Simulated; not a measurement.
# F8Zn2Sr2, a composed functional: a self-consistent calculation at fixed positions

Program: an electronic-structure code (development build), plane waves with its own PAW datasets. The cell matches entry 1529059 of the Crystallography Open Database, at 0.997 times its volume per atom.

## Input

Lengths are in Å, energies in eV and positions fractional. Keys for the starting density, mixing and convergence are left out.

```yaml
crystal:
  lattice:
    - [0.0, 5.441929, 0.0]
    - [5.441929, 0.0, 0.0]
    - [2.720965, 2.720965, -5.822005]
  atoms:
    - { symbol: F, position: [0.227, 0.322, 0.836] }
    - { symbol: F, position: [0.072, 0.187, 0.336] }
    - { symbol: F, position: [0.937, 0.842, 0.836] }
    - { symbol: F, position: [0.592, 0.477, 0.336] }
    - { symbol: F, position: [0.523, 0.928, 0.664] }
    - { symbol: F, position: [0.678, 0.063, 0.164] }
    - { symbol: F, position: [0.813, 0.408, 0.664] }
    - { symbol: F, position: [0.158, 0.773, 0.164] }
    - { symbol: Zn, position: [0.0, 0.0, 0.0] }
    - { symbol: Zn, position: [0.75, 0.25, 0.5] }
    - { symbol: Sr, position: [0.5, 0.5, 0.0] }
    - { symbol: Sr, position: [0.25, 0.75, 0.5] }
kpoints:
  mp_grid: { grid: [4, 4, 3], shift: [0.0, 0.0, 0.0] }
magnetization:
  spin_polarized: false
scf:
  occupations: { method: gaussian, width: 0.0155 }
  lower_state_search: "off"
hamiltonian:
  pseudopotentials: { kind: paw }
  xc: { exchange: { rpbe: 0.18, rpw86: 0.82 }, correlation: pbe }
basis:
  ecutwfc: 420
```

## Result

- Free energy: -20369.8444 eV per cell, -1697.4870 eV per atom (its zero depends on the PAW datasets)
- Energy extrapolated to zero smearing: -20369.8444 eV per cell
- Valence electrons: 100
- k-points at the start of the run: 26
- Spin: not polarised

Electrons near each atom are the smooth valence density's integral over a sphere (radii in Å: F 0.96, Zn 1.40, Sr 1.40). The spheres may overlap, only waves up to 11 Å⁻¹ are summed, and the values aren't ionic charges.

| Atom | Electrons |
|---|---|
| F 1 | 6.76 |
| F 2 | 6.76 |
| F 3 | 6.76 |
| F 4 | 6.76 |
| F 5 | 6.76 |
| F 6 | 6.76 |
| F 7 | 6.76 |
| F 8 | 6.76 |
| Zn 9 | 12.85 |
| Zn 10 | 12.85 |
| Sr 11 | 7.98 |
| Sr 12 | 7.98 |

Long-wave Fourier components of the smooth valence density, as its integral over the cell times exp(-iG·r), in electrons:

| h k l | d, Å | Re | Im |
|---|---|---|---|
| 0 1 0 | 4.930 | 7.23 | -7.23 |
| 0 1 1 | 4.930 | 7.23 | 7.23 |
| 1 0 0 | 4.930 | 7.23 | 7.23 |
| 1 0 1 | 4.930 | 7.23 | -7.23 |
| 1 1 2 | 3.210 | 28.3 | 0.00 |
| 1 -1 1 | 3.210 | 28.3 | 0.00 |
| 1 -1 -1 | 3.210 | 28.3 | 0.00 |
| 1 1 0 | 3.210 | 28.3 | 0.00 |
| 0 1 2 | 3.160 | 10.1 | -10.1 |
| 0 1 -1 | 3.160 | 10.1 | 10.1 |
| 1 0 2 | 3.160 | 10.1 | 10.1 |
| 1 0 -1 | 3.160 | 10.1 | -10.1 |
| 0 0 2 | 2.911 | 4.97 | 0.00 |
| 0 2 1 | 2.721 | -1.76 | 0.00 |

This state isn't known to be the ground state.
